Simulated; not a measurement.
# MoIrAl4Si2, LDA: a self-consistent calculation at fixed positions

Program: an electronic-structure code (development build), plane waves with its own PAW datasets. The cell is a crystal's, with a point defect. It was generated, and needn't be a real material.

## Input

Lengths are in Å, energies in eV and positions fractional. Keys for the starting density, mixing and convergence are left out.

```yaml
crystal:
  lattice:
    - [3.957954, -0.005623, -0.003317]
    - [-0.005623, 3.921468, 0.001055]
    - [-0.00654, 0.002079, 7.785917]
  atoms:
    - { symbol: Mo, position: [0.01544, 0.014963, 0.527081] }
    - { symbol: Ir, position: [0.993307, 0.985044, 0.99446] }
    - { symbol: Al, position: [0.963633, 0.528955, 0.16858] }
    - { symbol: Al, position: [0.473318, 0.01626, 0.182042] }
    - { symbol: Al, position: [0.96129, 0.502183, 0.837638] }
    - { symbol: Al, position: [0.519879, 0.031998, 0.816072] }
    - { symbol: Si, position: [0.504381, 0.471826, 0.34073] }
    - { symbol: Si, position: [0.497313, 0.470058, 0.649443] }
kpoints:
  mp_grid: { grid: [5, 5, 3], shift: [0.0, 0.0, 0.0] }
magnetization:
  spin_polarized: false
scf:
  occupations: { method: tetrahedron }
  lower_state_search: "off"
hamiltonian:
  pseudopotentials: { kind: paw }
  xc: lda
basis:
  ecutwfc: 420
```

## Result

- Free energy: -19772.4448 eV per cell, -2471.5556 eV per atom (its zero depends on the PAW datasets)
- Valence electrons: 51
- k-points at the start of the run: 38
- Spin: not polarised

Electrons near each atom are the smooth valence density's integral over a sphere (radii in Å: Mo 1.40, Ir 1.40, Al 1.40, Si 1.40). The spheres may overlap, only waves up to 11 Å⁻¹ are summed, and the values aren't ionic charges.

| Atom | Electrons |
|---|---|
| Mo 1 | 12.33 |
| Ir 2 | 16.80 |
| Al 3 | 2.87 |
| Al 4 | 2.76 |
| Al 5 | 2.96 |
| Al 6 | 2.88 |
| Si 7 | 3.81 |
| Si 8 | 3.81 |

Long-wave Fourier components of the smooth valence density, as its integral over the cell times exp(-iG·r), in electrons:

| h k l | d, Å | Re | Im |
|---|---|---|---|
| 0 0 1 | 7.786 | 3.79 | 2.54 |
| 1 0 0 | 3.958 | 18.2 | 0.15 |
| 0 1 0 | 3.921 | 18.2 | -0.63 |
| 0 0 2 | 3.893 | 17.3 | -2.47 |
| 1 0 -1 | 3.531 | 4.85 | -0.40 |
| 1 0 1 | 3.526 | 4.68 | 3.51 |
| 0 1 1 | 3.503 | 4.62 | 4.26 |
| 0 1 -1 | 3.502 | 3.91 | 0.30 |
| 1 -1 0 | 2.790 | 16.7 | -1.35 |
| 1 1 0 | 2.782 | 16.4 | 0.25 |
| 1 0 -2 | 2.778 | 17.1 | 1.29 |
| 1 0 2 | 2.773 | 16.2 | -2.09 |
| 0 1 2 | 2.764 | 16.0 | -1.27 |
| 0 1 -2 | 2.762 | 16.4 | 2.24 |

This state isn't known to be the ground state.
